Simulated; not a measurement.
# CsBaAg5S2, HSE06: a self-consistent calculation at fixed positions

Program: an electronic-structure code (development build), plane waves with its own PAW datasets. The cell is a crystal's, with a point defect. It was generated, and needn't be a real material.

## Input

Lengths are in Å, energies in eV and positions fractional. Keys for the starting density, mixing and convergence are left out.

```yaml
crystal:
  lattice:
    - [4.417729, 0.002875, -0.023285]
    - [0.002875, 4.316007, -0.080661]
    - [-0.061018, -0.211373, 11.317327]
  atoms:
    - { symbol: Cs, position: [0.504211, 0.492661, 0.509234] }
    - { symbol: Ba, position: [0.522835, 0.524785, 0.002327] }
    - { symbol: Ag, position: [0.990902, 0.013892, 0.005646] }
    - { symbol: Ag, position: [0.982932, 0.502582, 0.188128] }
    - { symbol: Ag, position: [0.484861, 0.014474, 0.190146] }
    - { symbol: Ag, position: [0.009435, 0.480735, 0.798263] }
    - { symbol: Ag, position: [0.509256, 0.003881, 0.804765] }
    - { symbol: S, position: [0.98566, 0.997462, 0.320569] }
    - { symbol: S, position: [0.993842, 0.002588, 0.677951] }
kpoints:
  mp_grid: { grid: [3, 3, 1], shift: [0, 0, 0] }
magnetization:
  spin_polarized: false
scf:
  occupations: { method: fermi_dirac }
hamiltonian:
  pseudopotentials: { kind: paw }
  xc: hse06
basis:
  ecutwfc: 420
```

## Result

The hybrid ran on the mesh above. Its free energy and density were then corrected to a 4×4×2 mesh, by adding the change that a PBE run showed between the two meshes.

- Free energy: -51404.8466 eV per cell, -5711.6496 eV per atom (its zero depends on the PAW datasets)
- Valence electrons: 126
- k-points at the start of the run: 5
- Spin: not polarised

Electrons near each atom are the smooth valence density's integral over a sphere (radii in Å: Cs 1.40, Ba 1.40, Ag 1.40, S 1.32). The spheres may overlap, only waves up to 11 Å⁻¹ are summed, and the values aren't ionic charges.

| Atom | Electrons |
|---|---|
| Cs 1 | 6.70 |
| Ba 2 | 7.53 |
| Ag 3 | 18.16 |
| Ag 4 | 18.09 |
| Ag 5 | 18.05 |
| Ag 6 | 18.09 |
| Ag 7 | 18.04 |
| S 8 | 5.24 |
| S 9 | 5.30 |

Long-wave Fourier components of the smooth valence density, as its integral over the cell times exp(-iG·r), in electrons:

| h k l | d, Å | Re | Im |
|---|---|---|---|
| 0 0 1 | 11.311 | 39.8 | 0.40 |
| 0 0 2 | 5.655 | -26.7 | -5.17 |
| 1 0 0 | 4.418 | 13.1 | 2.57 |
| 0 1 0 | 4.314 | 13.1 | -4.10 |
| 1 0 -1 | 4.130 | 10.3 | 1.86 |
| 1 0 1 | 4.100 | 11.1 | 0.91 |
| 0 1 -1 | 4.082 | 10.4 | -0.51 |
| 0 1 1 | 3.981 | 12.5 | -2.21 |
| 0 0 3 | 3.770 | -28.3 | -5.36 |
| 1 0 -2 | 3.499 | 1.12 | 2.82 |
| 0 1 -2 | 3.493 | 1.73 | 0.86 |
| 1 0 2 | 3.464 | 1.30 | -0.40 |
| 0 1 2 | 3.370 | 2.55 | 2.42 |
| 1 1 0 | 3.088 | -26.5 | -1.99 |

This state isn't known to be the ground state.
